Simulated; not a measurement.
# Yb2Pr2Cd2Te6, r2SCAN: a self-consistent calculation at fixed positions

Program: an electronic-structure code (development build), plane waves with its own PAW datasets. The cell is a known structure type with other elements put in, at an estimated volume. It was generated, and needn't be a real material.

## Input

Lengths are in Å, energies in eV and positions fractional. Keys for the starting density, mixing and convergence are left out.

```yaml
crystal:
  lattice:
    - [4.401591, 0.0, 0.0]
    - [2.200795, -8.033813, 0.0]
    - [0.0, 0.0, -11.519444]
  atoms:
    - { symbol: Yb, position: [0.2537, 0.4926, 0.75] }
    - { symbol: Yb, position: [0.7463, 0.5074, 0.25] }
    - { symbol: Pr, position: [0.0, 0.0, 0.5] }
    - { symbol: Pr, position: [0.0, 0.0, 0.0] }
    - { symbol: Cd, position: [0.46077, 0.07846, 0.25] }
    - { symbol: Cd, position: [0.53923, 0.92154, 0.75] }
    - { symbol: Te, position: [0.0647, 0.8706, 0.25] }
    - { symbol: Te, position: [0.9353, 0.1294, 0.75] }
    - { symbol: Te, position: [0.37325, 0.2535, 0.44784] }
    - { symbol: Te, position: [0.62675, 0.7465, 0.94784] }
    - { symbol: Te, position: [0.62675, 0.7465, 0.55216] }
    - { symbol: Te, position: [0.37325, 0.2535, 0.05216] }
kpoints:
  mp_grid: { grid: [4, 3, 2], shift: [0.0, 0.0, 0.0] }
magnetization:
  spin_polarized: false
scf:
  occupations: { method: fermi_dirac }
  lower_state_search: standard
hamiltonian:
  pseudopotentials: { kind: paw }
  xc: r2scan
basis:
  ecutwfc: 500
```

## Result

- Free energy: -100023.2199 eV per cell, -8335.2683 eV per atom (its zero depends on the PAW datasets)
- Energy extrapolated to zero smearing: -100022.8119 eV per cell
- Valence electrons: 210
- k-points at the start of the run: 14
- Spin: not polarised

Electrons near each atom are the smooth valence density's integral over a sphere (radii in Å: Yb 1.40, Pr 1.40, Cd 1.40, Te 1.40). The spheres may overlap, only waves up to 11 Å⁻¹ are summed, and the values aren't ionic charges.

| Atom | Electrons |
|---|---|
| Yb 1 | 21.88 |
| Yb 2 | 21.88 |
| Pr 3 | 10.50 |
| Pr 4 | 10.50 |
| Cd 5 | 18.90 |
| Cd 6 | 18.90 |
| Te 7 | 14.29 |
| Te 8 | 14.29 |
| Te 9 | 14.24 |
| Te 10 | 14.24 |
| Te 11 | 14.24 |
| Te 12 | 14.24 |

Long-wave Fourier components of the smooth valence density, as its integral over the cell times exp(-iG·r), in electrons:

| h k l | d, Å | Re | Im |
|---|---|---|---|
| 0 1 0 | 8.034 | 29.8 | 0.00 |
| 0 1 1 | 6.590 | -12.9 | 0.00 |
| 0 1 -1 | 6.590 | 12.9 | 0.00 |
| 0 0 2 | 5.760 | -41.2 | 0.00 |
| 0 1 2 | 4.681 | 9.79 | 0.00 |
| 0 1 -2 | 4.681 | 9.79 | 0.00 |
| 1 0 0 | 4.245 | -27.3 | 0.00 |
| 1 1 0 | 4.245 | -27.3 | 0.00 |
| 0 2 0 | 4.017 | 22.6 | 0.00 |
| 1 0 1 | 3.983 | 9.96 | 0.00 |
| 1 0 -1 | 3.983 | -9.96 | 0.00 |
| 1 1 1 | 3.983 | -9.96 | 0.00 |
| 1 1 -1 | 3.983 | 9.96 | 0.00 |
| 0 2 1 | 3.793 | -5.81 | 0.00 |

This state isn't known to be the ground state.
